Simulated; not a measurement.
# Cu2Ca3Zn2P4, PBE: a self-consistent calculation at fixed positions

Program: an electronic-structure code (development build), plane waves with its own PAW datasets. The cell is a known structure type with other elements put in, at an estimated volume. It was generated, and needn't be a real material.

## Input

Lengths are in Å, energies in eV and positions fractional. Keys for the starting density, mixing and convergence are left out.

```yaml
crystal:
  lattice:
    - [3.981305, 0.0, 0.0]
    - [-1.990653, 3.447916, 0.0]
    - [0.0, 0.0, 14.591723]
  atoms:
    - { symbol: Cu, position: [0.3333, 0.6667, 0.1364] }
    - { symbol: Cu, position: [0.6667, 0.3333, 0.8636] }
    - { symbol: Ca, position: [0.0, 0.0, 0.0] }
    - { symbol: Zn, position: [0.3333, 0.6667, 0.5596] }
    - { symbol: Zn, position: [0.6667, 0.3333, 0.4404] }
    - { symbol: Ca, position: [0.0, 0.0, 0.2729] }
    - { symbol: Ca, position: [0.0, 0.0, 0.7271] }
    - { symbol: P, position: [0.3333, 0.6667, 0.8641] }
    - { symbol: P, position: [0.6667, 0.3333, 0.1359] }
    - { symbol: P, position: [0.3333, 0.6667, 0.394] }
    - { symbol: P, position: [0.6667, 0.3333, 0.606] }
kpoints:
  mp_grid: { grid: [5, 5, 2], shift: [0.0, 0.0, 0.5] }
magnetization:
  spin_polarized: false
scf:
  occupations: { method: fermi_dirac, width: 0.0116 }
  lower_state_search: "off"
hamiltonian:
  pseudopotentials: { kind: paw }
  xc: pbe
basis:
  ecutwfc: 420
```

## Result

- Free energy: -28370.3851 eV per cell, -2579.1259 eV per atom (its zero depends on the PAW datasets)
- Energy extrapolated to zero smearing: -28370.3843 eV per cell
- Valence electrons: 112
- k-points at the start of the run: 15
- Spin: not polarised

Electrons near each atom are the smooth valence density's integral over a sphere (radii in Å: Cu 1.40, Ca 1.40, Zn 1.40, P 1.39). The spheres may overlap, only waves up to 11 Å⁻¹ are summed, and the values aren't ionic charges.

| Atom | Electrons |
|---|---|
| Cu 1 | 18.84 |
| Cu 2 | 18.84 |
| Ca 3 | 8.53 |
| Zn 4 | 11.50 |
| Zn 5 | 11.50 |
| Ca 6 | 8.50 |
| Ca 7 | 8.50 |
| P 8 | 4.72 |
| P 9 | 4.72 |
| P 10 | 4.76 |
| P 11 | 4.76 |

Long-wave Fourier components of the smooth valence density, as its integral over the cell times exp(-iG·r), in electrons:

| h k l | d, Å | Re | Im |
|---|---|---|---|
| 0 0 1 | 14.592 | 8.32 | 0.00 |
| 0 0 2 | 7.296 | 3.93 | 0.00 |
| 0 0 3 | 4.864 | -26.4 | 0.00 |
| 0 0 4 | 3.648 | -21.1 | 0.00 |
| 0 1 0 | 3.448 | -10.5 | 0.00 |
| 1 0 0 | 3.448 | -10.5 | 0.00 |
| 1 -1 0 | 3.448 | -10.5 | 0.00 |
| 0 1 1 | 3.356 | 16.8 | 0.00 |
| 0 1 -1 | 3.356 | -10.8 | 0.00 |
| 1 0 1 | 3.356 | -10.8 | 0.00 |
| 1 0 -1 | 3.356 | 16.8 | 0.00 |
| 1 -1 1 | 3.356 | 16.8 | 0.00 |
| 1 -1 -1 | 3.356 | -10.8 | 0.00 |
| 0 1 2 | 3.117 | 19.1 | 0.00 |

This state isn't known to be the ground state.
